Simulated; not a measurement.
# O6H6Y2, r2SCAN: a self-consistent calculation at fixed positions

Program: an electronic-structure code (development build), plane waves with its own PAW datasets. The cell is strained, with displaced atoms. It was generated, and needn't be a real material.

## Input

Lengths are in Å, energies in eV and positions fractional. Keys for the starting density, mixing and convergence are left out.

```yaml
crystal:
  lattice:
    - [6.203638, -0.120021, 0.031782]
    - [-3.20576, 5.538399, -0.038479]
    - [0.01799, -0.014764, 3.558796]
  atoms:
    - { symbol: O, position: [0.392219, 0.306075, 0.252953] }
    - { symbol: O, position: [0.08269, 0.395853, 0.750969] }
    - { symbol: O, position: [0.689914, 0.082256, 0.248731] }
    - { symbol: O, position: [0.601459, 0.688532, 0.752386] }
    - { symbol: O, position: [0.915301, 0.603631, 0.250443] }
    - { symbol: O, position: [0.312844, 0.915939, 0.743548] }
    - { symbol: H, position: [0.258078, 0.144031, 0.24888] }
    - { symbol: H, position: [0.116175, 0.256696, 0.749815] }
    - { symbol: H, position: [0.858829, 0.115078, 0.25371] }
    - { symbol: H, position: [0.741683, 0.857026, 0.746685] }
    - { symbol: H, position: [0.882953, 0.73927, 0.254997] }
    - { symbol: H, position: [0.14342, 0.886227, 0.746872] }
    - { symbol: "Y", position: [0.327839, 0.663212, 0.25092] }
    - { symbol: "Y", position: [0.665548, 0.330519, 0.749253] }
kpoints:
  mp_grid: { grid: [4, 4, 5], shift: [0.5, 0.0, 0.5] }
magnetization:
  spin_polarized: false
scf:
  occupations: { method: fermi_dirac }
  lower_state_search: "off"
hamiltonian:
  pseudopotentials: { kind: paw }
  xc: r2scan
basis:
  ecutwfc: 500
```

## Result

- Free energy: -11240.2785 eV per cell, -802.8770 eV per atom (its zero depends on the PAW datasets)
- Energy extrapolated to zero smearing: -11240.2785 eV per cell
- Valence electrons: 64
- k-points at the start of the run: 40
- Spin: not polarised

Electrons near each atom are the smooth valence density's integral over a sphere (radii in Å: O 0.95, H 0.66, Y 1.40). The spheres may overlap, only waves up to 11 Å⁻¹ are summed, and the values aren't ionic charges.

| Atom | Electrons |
|---|---|
| O 1 | 5.93 |
| O 2 | 5.87 |
| O 3 | 5.90 |
| O 4 | 5.89 |
| O 5 | 5.89 |
| O 6 | 5.90 |
| H 7 | 1.16 |
| H 8 | 0.95 |
| H 9 | 1.10 |
| H 10 | 1.05 |
| H 11 | 1.01 |
| H 12 | 1.07 |
| Y 13 | 8.81 |
| Y 14 | 8.80 |

Long-wave Fourier components of the smooth valence density, as its integral over the cell times exp(-iG·r), in electrons:

| h k l | d, Å | Re | Im |
|---|---|---|---|
| 1 -1 0 | 5.486 | -10.1 | 0.12 |
| 0 1 0 | 5.475 | -9.66 | -0.20 |
| 1 0 0 | 5.309 | -9.53 | -0.24 |
| 0 0 1 | 3.559 | -0.28 | -0.02 |
| 1 -2 0 | 3.200 | 0.33 | -0.01 |
| 2 -1 0 | 3.100 | -0.41 | 0.09 |
| 1 1 0 | 3.094 | -0.47 | 0.25 |
| 1 -1 1 | 3.003 | 1.13 | 0.13 |
| 0 1 -1 | 2.995 | -1.16 | -0.05 |
| 0 1 1 | 2.973 | 0.88 | 0.01 |
| 1 -1 -1 | 2.968 | -0.84 | 0.37 |
| 1 0 1 | 2.962 | -1.08 | -0.08 |
| 1 0 -1 | 2.950 | 1.23 | 0.61 |
| 2 -2 0 | 2.743 | -5.78 | -0.10 |

This state isn't known to be the ground state.
